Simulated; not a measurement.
# In2, PBE: a self-consistent calculation at fixed positions

Program: an electronic-structure code (development build), plane waves with its own PAW datasets. The cell is a known structure type with other elements put in, at an estimated volume. It was generated, and needn't be a real material.

## Input

Lengths are in Å, energies in eV and positions fractional. Keys for the starting density, mixing and convergence are left out.

```yaml
crystal:
  lattice:
    - [1.80274, 3.122434, 0.0]
    - [-1.80274, 3.122434, 0.0]
    - [0.0, 0.0, 5.718186]
  atoms:
    - { symbol: In, position: [0.3333, 0.3334, 0.25] }
    - { symbol: In, position: [0.6666, 0.6667, 0.75] }
kpoints:
  mp_grid: { grid: [6, 6, 3], shift: [0.0, 0.0, 0.0] }
magnetization:
  spin_polarized: false
scf:
  occupations: { method: tetrahedron }
  lower_state_search: "off"
hamiltonian:
  pseudopotentials: { kind: paw }
  xc: pbe
basis:
  ecutwfc: 420
```

## Result

- Free energy: -11195.5627 eV per cell, -5597.7814 eV per atom (its zero depends on the PAW datasets)
- Valence electrons: 26
- k-points at the start of the run: 26
- Spin: not polarised

Electrons near each atom are the smooth valence density's integral over a sphere (radii in Å: In 1.40). The spheres may overlap, only waves up to 11 Å⁻¹ are summed, and the values aren't ionic charges.

| Atom | Electrons |
|---|---|
| In 1 | 11.28 |
| In 2 | 11.28 |

Long-wave Fourier components of the smooth valence density, as its integral over the cell times exp(-iG·r), in electrons:

| h k l | d, Å | Re | Im |
|---|---|---|---|
| 1 0 0 | 3.122 | -7.78 | 0.00 |
| 0 1 0 | 3.122 | -7.78 | 0.00 |
| 1 1 0 | 3.122 | -7.77 | 0.00 |
| 0 0 2 | 2.859 | -14.4 | 0.00 |
| 0 1 1 | 2.740 | -12.0 | 0.00 |
| 0 1 -1 | 2.740 | 12.0 | 0.00 |
| 1 0 1 | 2.740 | -12.0 | 0.00 |
| 1 0 -1 | 2.740 | 12.0 | 0.00 |
| 1 1 1 | 2.740 | 12.0 | 0.00 |
| 1 1 -1 | 2.740 | -12.0 | 0.00 |
| 1 0 2 | 2.109 | 5.14 | 0.00 |
| 1 0 -2 | 2.109 | 5.14 | 0.00 |
| 0 1 2 | 2.109 | 5.14 | 0.00 |
| 0 1 -2 | 2.109 | 5.14 | 0.00 |

This state isn't known to be the ground state.
